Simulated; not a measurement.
# PdN2Ag2, r2SCAN with spin-orbit coupling: a self-consistent calculation at fixed positions

Program: an electronic-structure code (development build), plane waves with its own PAW datasets. The cell is a known structure type with other elements put in, at an estimated volume. It was generated, and needn't be a real material.

## Input

Lengths are in Å, energies in eV and positions fractional. Keys for the starting density, mixing and convergence are left out.

```yaml
crystal:
  lattice:
    - [0.0, 3.017531, 0.0]
    - [4.569613, 0.0, 0.0]
    - [2.284806, 1.508766, -4.964465]
  atoms:
    - { symbol: Pd, position: [0.0, 0.0, 0.0], spin: 1, spin_axis: [0.403, 0.26612, -0.87565] }
    - { symbol: "N", position: [0.3627, 0.8627, 0.2746] }
    - { symbol: "N", position: [0.6373, 0.1373, 0.7254] }
    - { symbol: Ag, position: [0.35758, 0.35758, 0.28484] }
    - { symbol: Ag, position: [0.64242, 0.64242, 0.71516] }
kpoints:
  mp_grid: { grid: [6, 4, 4], shift: [0.5, 0.0, 0.5] }
magnetization:
  noncollinear: true
  spin_orbit: true
scf:
  occupations: { method: fermi_dirac }
hamiltonian:
  pseudopotentials: { kind: paw_fr }
  xc: r2scan
basis:
  ecutwfc: 500
```

## Result

- Free energy: -22935.9067 eV per cell, -4587.1813 eV per atom (its zero depends on the PAW datasets)
- Energy extrapolated to zero smearing: -22935.8572 eV per cell
- Valence electrons: 66
- k-points at the start of the run: 48
- Spin: spinor wavefunctions, with every site's spin moment under 0.01 μB

Electrons near each atom are the smooth valence density's integral over a sphere (radii in Å: Pd 1.40, N 1.02, Ag 1.40). The spheres may overlap, only waves up to 11 Å⁻¹ are summed, and the values aren't ionic charges.

| Atom | Electrons |
|---|---|
| Pd 1 | 17.74 |
| N 2 | 4.74 |
| N 3 | 4.74 |
| Ag 4 | 17.97 |
| Ag 5 | 17.97 |

Long-wave Fourier components of the smooth valence density, as its integral over the cell times exp(-iG·r), in electrons:

| h k l | d, Å | Re | Im |
|---|---|---|---|
| 0 0 1 | 4.965 | 6.72 | 0.00 |
| 0 1 0 | 4.151 | 0.45 | 0.00 |
| 0 1 1 | 4.151 | 0.45 | 0.00 |
| 1 0 1 | 2.887 | -8.32 | 0.00 |
| 1 0 0 | 2.887 | -8.32 | 0.00 |
| 0 1 -1 | 2.680 | 26.0 | 0.00 |
| 0 1 2 | 2.680 | 26.0 | 0.00 |
| 1 1 1 | 2.518 | 26.1 | 0.00 |
| 1 -1 0 | 2.518 | 26.1 | 0.00 |
| 0 0 2 | 2.482 | -15.0 | 0.00 |
| 0 2 1 | 2.285 | 33.6 | 0.00 |
| 1 -1 1 | 2.246 | 5.25 | 0.00 |
| 1 1 2 | 2.246 | 5.25 | 0.00 |
| 1 1 0 | 2.246 | 5.25 | 0.00 |

This state isn't known to be the ground state.
